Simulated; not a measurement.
# N5La3V2, PBE: a self-consistent calculation at fixed positions

Program: an electronic-structure code (development build), plane waves with its own PAW datasets. The cell is a crystal's, with a point defect. It was generated, and needn't be a real material.

## Input

Lengths are in Å, energies in eV and positions fractional. Keys for the starting density, mixing and convergence are left out.

```yaml
crystal:
  lattice:
    - [-0.040815, 3.90424, -0.04346]
    - [3.998203, -0.040815, 0.06224]
    - [1.817596, 2.044202, -10.248658]
  atoms:
    - { symbol: "N", position: [0.907839, 0.426715, 0.18054] }
    - { symbol: "N", position: [0.409266, 0.914825, 0.179059] }
    - { symbol: "N", position: [0.592592, 0.089038, 0.826516] }
    - { symbol: La, position: [0.0126, 0.00848, 0.001666] }
    - { symbol: V, position: [0.388534, 0.395108, 0.206055] }
    - { symbol: V, position: [0.592748, 0.582815, 0.79632] }
    - { symbol: "N", position: [0.311742, 0.304018, 0.388846] }
    - { symbol: "N", position: [0.697537, 0.697103, 0.6059] }
    - { symbol: La, position: [0.827994, 0.810534, 0.360484] }
    - { symbol: La, position: [0.178509, 0.168358, 0.638561] }
kpoints:
  mp_grid: { grid: [5, 5, 2], shift: [0.0, 0.0, 0.0] }
magnetization:
  spin_polarized: false
scf:
  occupations: { method: fermi_dirac }
  lower_state_search: "off"
hamiltonian:
  pseudopotentials: { kind: paw }
  xc: pbe
basis:
  ecutwfc: 420
```

## Result

- Free energy: -26506.6039 eV per cell, -2650.6604 eV per atom (its zero depends on the PAW datasets)
- Energy extrapolated to zero smearing: -26506.5042 eV per cell
- Valence electrons: 84
- k-points at the start of the run: 26
- Spin: not polarised

Electrons near each atom are the smooth valence density's integral over a sphere (radii in Å: N 1.02, La 1.40, V 1.40). The spheres may overlap, only waves up to 11 Å⁻¹ are summed, and the values aren't ionic charges.

| Atom | Electrons |
|---|---|
| N 1 | 4.86 |
| N 2 | 4.84 |
| N 3 | 4.83 |
| La 4 | 8.22 |
| V 5 | 13.17 |
| V 6 | 12.52 |
| N 7 | 4.79 |
| N 8 | 4.75 |
| La 9 | 8.25 |
| La 10 | 8.22 |

Long-wave Fourier components of the smooth valence density, as its integral over the cell times exp(-iG·r), in electrons:

| h k l | d, Å | Re | Im |
|---|---|---|---|
| 0 0 1 | 10.252 | 2.97 | -4.80 |
| 0 0 2 | 5.126 | -20.0 | -3.04 |
| 0 1 0 | 3.945 | -4.63 | -2.92 |
| 0 1 1 | 3.900 | -3.28 | 1.24 |
| 1 0 1 | 3.849 | -11.2 | -3.33 |
| 1 0 0 | 3.819 | -10.7 | 0.86 |
| 0 1 -1 | 3.497 | 6.81 | -4.27 |
| 1 0 2 | 3.421 | 8.33 | -3.81 |
| 0 0 3 | 3.417 | -7.81 | 1.69 |
| 0 1 2 | 3.404 | 9.42 | 3.14 |
| 1 0 -1 | 3.358 | 8.45 | 3.69 |
| 0 1 -2 | 2.907 | 16.3 | 0.38 |
| 1 0 3 | 2.858 | 22.0 | -1.38 |
| 1 -1 0 | 2.821 | 23.3 | -1.49 |

This state isn't known to be the ground state.
